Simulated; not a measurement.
# NbF3K, r2SCAN with spin-orbit coupling: a self-consistent calculation at fixed positions

Program: an electronic-structure code (development build), plane waves with its own PAW datasets. The cell is a known structure type with other elements put in, then strained and with its atoms displaced. It was generated, and needn't be a real material.

## Input

Lengths are in Å, energies in eV and positions fractional. Keys for the starting density, mixing and convergence are left out.

```yaml
crystal:
  lattice:
    - [4.169336, 3.2e-05, -0.003506]
    - [3.2e-05, 4.181829, 0.008376]
    - [-0.003506, 0.008376, 4.211684]
  atoms:
    - { symbol: Nb, position: [0.468519, 0.505056, 0.508155], spin: 1, spin_axis: [0.49583, -0.86821, 0.01927] }
    - { symbol: F, position: [0.490011, 0.513305, 0.016822] }
    - { symbol: F, position: [0.993297, 0.514778, 0.532627] }
    - { symbol: F, position: [0.514453, 0.972239, 0.495349] }
    - { symbol: K, position: [0.004361, 0.996076, 0.02695] }
kpoints:
  mp_grid: { grid: [4, 4, 4], shift: [0.0, 0.0, 0.0] }
magnetization:
  noncollinear: true
  spin_orbit: true
scf:
  occupations: { method: fermi_dirac }
hamiltonian:
  pseudopotentials: { kind: paw_fr }
  xc: r2scan
basis:
  ecutwfc: 500
```

## Result

- Free energy: -8532.7455 eV per cell, -1706.5491 eV per atom (its zero depends on the PAW datasets)
- Energy extrapolated to zero smearing: -8532.7373 eV per cell
- Valence electrons: 43
- k-points at the start of the run: 64
- Spin: spinor wavefunctions
- Total spin moment of the cell: about (1.5, -2.6, 0.1) μB

Electrons near each atom are the smooth valence density's integral over a sphere (radii in Å: Nb 1.40, F 0.96, K 1.40). The spheres may overlap, only waves up to 11 Å⁻¹ are summed, and the values aren't ionic charges. The spin moments are the program's own, under a smooth weight round each atom that overlaps its neighbours', so an atom can show some of a neighbour's spin and they needn't add up to the total.

| Atom | Electrons | Spin moment (x, y, z), μB |
|---|---|---|
| Nb 1 | 11.84 | 0.88, -1.54, 0.03 |
| F 2 | 6.80 | 0.15, -0.26, 0.01 |
| F 3 | 6.82 | 0.16, -0.29, 0.01 |
| F 4 | 6.82 | 0.16, -0.28, 0.01 |
| K 5 | 7.83 | 0.01, -0.02, 0.00 |

Long-wave Fourier components of the smooth valence density, as its integral over the cell times exp(-iG·r), in electrons:

| h k l | d, Å | Re | Im |
|---|---|---|---|
| 0 0 1 | 4.212 | -8.94 | -0.18 |
| 0 1 0 | 4.182 | -8.98 | 2.61 |
| 1 0 0 | 4.169 | -8.72 | -1.52 |
| 0 1 1 | 2.973 | 6.25 | -2.97 |
| 1 0 -1 | 2.966 | 6.29 | -0.53 |
| 0 1 -1 | 2.962 | 6.25 | 0.81 |
| 1 0 1 | 2.961 | 6.20 | 0.82 |
| 1 1 0 | 2.953 | 6.23 | 0.84 |
| 1 -1 0 | 2.953 | 6.29 | 2.79 |
| 1 -1 -1 | 2.422 | 12.6 | 0.38 |
| 1 1 1 | 2.420 | 12.8 | -2.59 |
| 1 1 -1 | 2.416 | 13.0 | 0.91 |
| 1 -1 1 | 2.413 | 12.9 | -3.09 |
| 0 0 2 | 2.106 | 19.4 | -3.83 |

This state isn't known to be the ground state.
